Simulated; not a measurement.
# Sn2Lu2Au2, r2SCAN: a self-consistent calculation at fixed positions

Program: an electronic-structure code (development build), plane waves with its own PAW datasets. The cell is disordered. It was generated, and needn't be a real material.

## Input

Lengths are in Å, energies in eV and positions fractional. Keys for the starting density, mixing and convergence are left out.

```yaml
crystal:
  lattice:
    - [4.749051, 0.283237, -0.855762]
    - [-0.724096, 5.709339, 0.794574]
    - [1.00546, 0.634801, 5.388742]
  atoms:
    - { symbol: Sn, position: [0.633456, 0.349337, 0.073738] }
    - { symbol: Sn, position: [0.071693, 0.825409, 0.218344] }
    - { symbol: Lu, position: [0.158718, 0.650639, 0.766773] }
    - { symbol: Lu, position: [0.118322, 0.257222, 0.419985] }
    - { symbol: Au, position: [0.647396, 0.54501, 0.48574] }
    - { symbol: Au, position: [0.59426, 0.066896, 0.736591] }
kpoints:
  mp_grid: { grid: [4, 3, 4], shift: [0.5, 0.0, 0.0] }
magnetization:
  spin_polarized: false
scf:
  occupations: { method: cold, width: 0.1291 }
  lower_state_search: "off"
hamiltonian:
  pseudopotentials: { kind: paw }
  xc: r2scan
basis:
  ecutwfc: 500
```

## Result

- Free energy: -67893.2480 eV per cell, -11315.5413 eV per atom (its zero depends on the PAW datasets)
- Energy extrapolated to zero smearing: -67893.2503 eV per cell
- Valence electrons: 116
- k-points at the start of the run: 24
- Spin: not polarised

Electrons near each atom are the smooth valence density's integral over a sphere (radii in Å: Sn 1.40, Lu 1.40, Au 1.40). The spheres may overlap, only waves up to 11 Å⁻¹ are summed, and the values aren't ionic charges.

| Atom | Electrons |
|---|---|
| Sn 1 | 12.32 |
| Sn 2 | 12.34 |
| Lu 3 | 22.84 |
| Lu 4 | 22.87 |
| Au 5 | 17.99 |
| Au 6 | 17.86 |

Long-wave Fourier components of the smooth valence density, as the integral over the cell of the density times exp(-iG·r), in electrons:

| h k l | d, Å | Re | Im |
|---|---|---|---|
| 0 1 0 | 5.637 | -16.1 | -5.24 |
| 0 0 1 | 5.375 | -21.6 | 9.26 |
| 1 0 0 | 4.812 | 7.08 | -7.34 |
| 0 1 1 | 4.421 | -6.28 | 11.7 |
| 1 -1 0 | 3.843 | -11.4 | -9.58 |
| 1 0 1 | 3.647 | -3.92 | -9.10 |
| 1 0 -1 | 3.526 | -7.99 | 15.9 |
| 0 1 -1 | 3.514 | 20.9 | 8.48 |
| 1 1 0 | 3.500 | 7.76 | 9.64 |
| 1 -1 -1 | 3.333 | -13.2 | 22.3 |
| 1 1 1 | 3.183 | -11.5 | 20.1 |
| 1 -1 1 | 2.954 | -29.5 | -46.9 |
| 0 2 0 | 2.818 | -11.8 | -14.8 |
| 0 2 1 | 2.766 | 33.8 | 25.7 |

This state isn't known to be the ground state.
